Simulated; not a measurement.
# Fe2, PBE: a self-consistent calculation at fixed positions

Program: an electronic-structure code (development build), plane waves with its own PAW datasets. The cell is a known structure type with other elements put in, at an estimated volume. It was generated, and needn't be a real material.

## Input

Lengths are in Å, energies in eV and positions fractional. Keys for the starting density, mixing and convergence are left out.

```yaml
crystal:
  lattice:
    - [3.86960799, 1.63739114, 1.5800079]
    - [2.05499232, 3.57405433, 1.68968926]
    - [1.94011699, 1.72615654, 3.35734861]
  atoms:
    - { symbol: Fe, position: [0.975214722, 0.012014174, 0.018291202], spin: 3.52, spin_axis: [0.33154, 0.19292, -0.92351] }
    - { symbol: Fe, position: [0.494080881, 0.477709677, 0.536197153], spin: 3.52, spin_axis: [0.71891, -0.68895, -0.09232] }
kpoints:
  mp_grid: { grid: [8, 8, 8], shift: [0.5, 0.0, 0.0] }
magnetization:
  noncollinear: true
  spin_orbit: false
scf:
  occupations: { method: fermi_dirac }
hamiltonian:
  pseudopotentials: { kind: paw }
  xc: pbe
basis:
  ecutwfc: 420
```

## Result

The moments were held by a constraint that the input above leaves out: spin_locking {"lock_directions": true}.

- Free energy: -8960.6579 eV per cell, -4480.3289 eV per atom (its zero depends on the PAW datasets)
- Energy extrapolated to zero smearing: -8960.6152 eV per cell
- Valence electrons: 32
- k-points at the start of the run: 256
- Spin: spinor wavefunctions
- Total spin moment of the cell: about (2.4, -1.1, -2.3) μB

Electrons near each atom are the smooth valence density's integral over a sphere (radii in Å: Fe 1.40). The spheres may overlap, only waves up to 11 Å⁻¹ are summed, and the values aren't ionic charges. The spin moments are the program's own, under a smooth weight round each atom that overlaps its neighbours', so an atom can show some of a neighbour's spin and they needn't add up to the total.

| Atom | Electrons | Spin moment (x, y, z), μB |
|---|---|---|
| Fe 1 | 15.91 | 0.74, 0.41, -2.02 |
| Fe 2 | 15.91 | 1.58, -1.51, -0.22 |

Long-wave Fourier components of the smooth valence density, as its integral over the cell times exp(-iG·r), in electrons:

| h k l | d, Å | Re | Im |
|---|---|---|---|
| 1 1 1 | 4.114 | 0.01 | 0.21 |
| 1 0 0 | 2.306 | -0.11 | 1.13 |
| 0 1 0 | 2.193 | 0.06 | -1.96 |
| 0 1 1 | 2.140 | 17.6 | -2.46 |
| 1 1 0 | 2.117 | 17.4 | 2.26 |
| 0 0 1 | 2.104 | 0.17 | 0.97 |
| 2 2 2 | 2.057 | 17.1 | -1.46 |
| 1 0 1 | 2.044 | 16.9 | -1.26 |
| 2 1 1 | 1.905 | 15.8 | 0.86 |
| 1 2 1 | 1.842 | 15.3 | -0.15 |
| 2 2 1 | 1.719 | 0.05 | -0.57 |
| 1 1 2 | 1.698 | 13.6 | -2.95 |
| 1 2 2 | 1.651 | -0.10 | -0.57 |
| 2 1 2 | 1.603 | 0.19 | 1.58 |
